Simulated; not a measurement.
# Si2SmAg2, r2SCAN: a self-consistent calculation at fixed positions

Program: an electronic-structure code (development build), plane waves with its own PAW datasets. The cell matches entry 1509716 of the Crystallography Open Database, at 0.976 times its volume per atom.

## Input

Lengths are in Å, energies in eV and positions fractional. Keys for the starting density, mixing and convergence are left out.

```yaml
crystal:
  lattice:
    - [0.0, 4.134972, 0.0]
    - [4.134972, 0.0, 0.0]
    - [2.067486, 2.067486, -5.301373]
  atoms:
    - { symbol: Si, position: [0.378, 0.378, 0.244] }
    - { symbol: Si, position: [0.622, 0.622, 0.756] }
    - { symbol: Sm, position: [0.0, 0.0, 0.0] }
    - { symbol: Ag, position: [0.75, 0.25, 0.5] }
    - { symbol: Ag, position: [0.25, 0.75, 0.5] }
kpoints:
  mp_grid: { grid: [5, 5, 4], shift: [0.0, 0.0, 0.5] }
magnetization:
  spin_polarized: false
scf:
  occupations: { method: fermi_dirac }
  lower_state_search: standard
hamiltonian:
  pseudopotentials: { kind: paw }
  xc: r2scan
basis:
  ecutwfc: 500
```

## Result

- Free energy: -24740.8049 eV per cell, -4948.1610 eV per atom (its zero depends on the PAW datasets)
- Energy extrapolated to zero smearing: -24740.7172 eV per cell
- Valence electrons: 62
- k-points at the start of the run: 30
- Spin: not polarised

Electrons near each atom are the smooth valence density's integral over a sphere (radii in Å: Si 1.40, Sm 1.40, Ag 1.40). The spheres may overlap, only waves up to 11 Å⁻¹ are summed, and the values aren't ionic charges.

| Atom | Electrons |
|---|---|
| Si 1 | 3.57 |
| Si 2 | 3.57 |
| Sm 3 | 13.67 |
| Ag 4 | 18.45 |
| Ag 5 | 18.45 |

Long-wave Fourier components of the smooth valence density, as its integral over the cell times exp(-iG·r), in electrons:

| h k l | d, Å | Re | Im |
|---|---|---|---|
| 0 0 1 | 5.301 | -20.0 | 0.00 |
| 0 1 0 | 3.852 | 7.92 | 0.00 |
| 0 1 1 | 3.852 | 7.92 | 0.00 |
| 1 0 0 | 3.852 | 7.92 | 0.00 |
| 1 0 1 | 3.852 | 7.92 | 0.00 |
| 1 1 1 | 2.924 | -14.4 | 0.00 |
| 1 -1 0 | 2.924 | -14.4 | 0.00 |
| 0 1 2 | 2.687 | 8.68 | 0.00 |
| 0 1 -1 | 2.687 | 8.68 | 0.00 |
| 1 0 2 | 2.687 | 8.68 | 0.00 |
| 1 0 -1 | 2.687 | 8.68 | 0.00 |
| 0 0 2 | 2.651 | 28.9 | 0.00 |
| 1 1 0 | 2.560 | 29.4 | 0.00 |
| 1 1 2 | 2.560 | 29.4 | 0.00 |

This state isn't known to be the ground state.
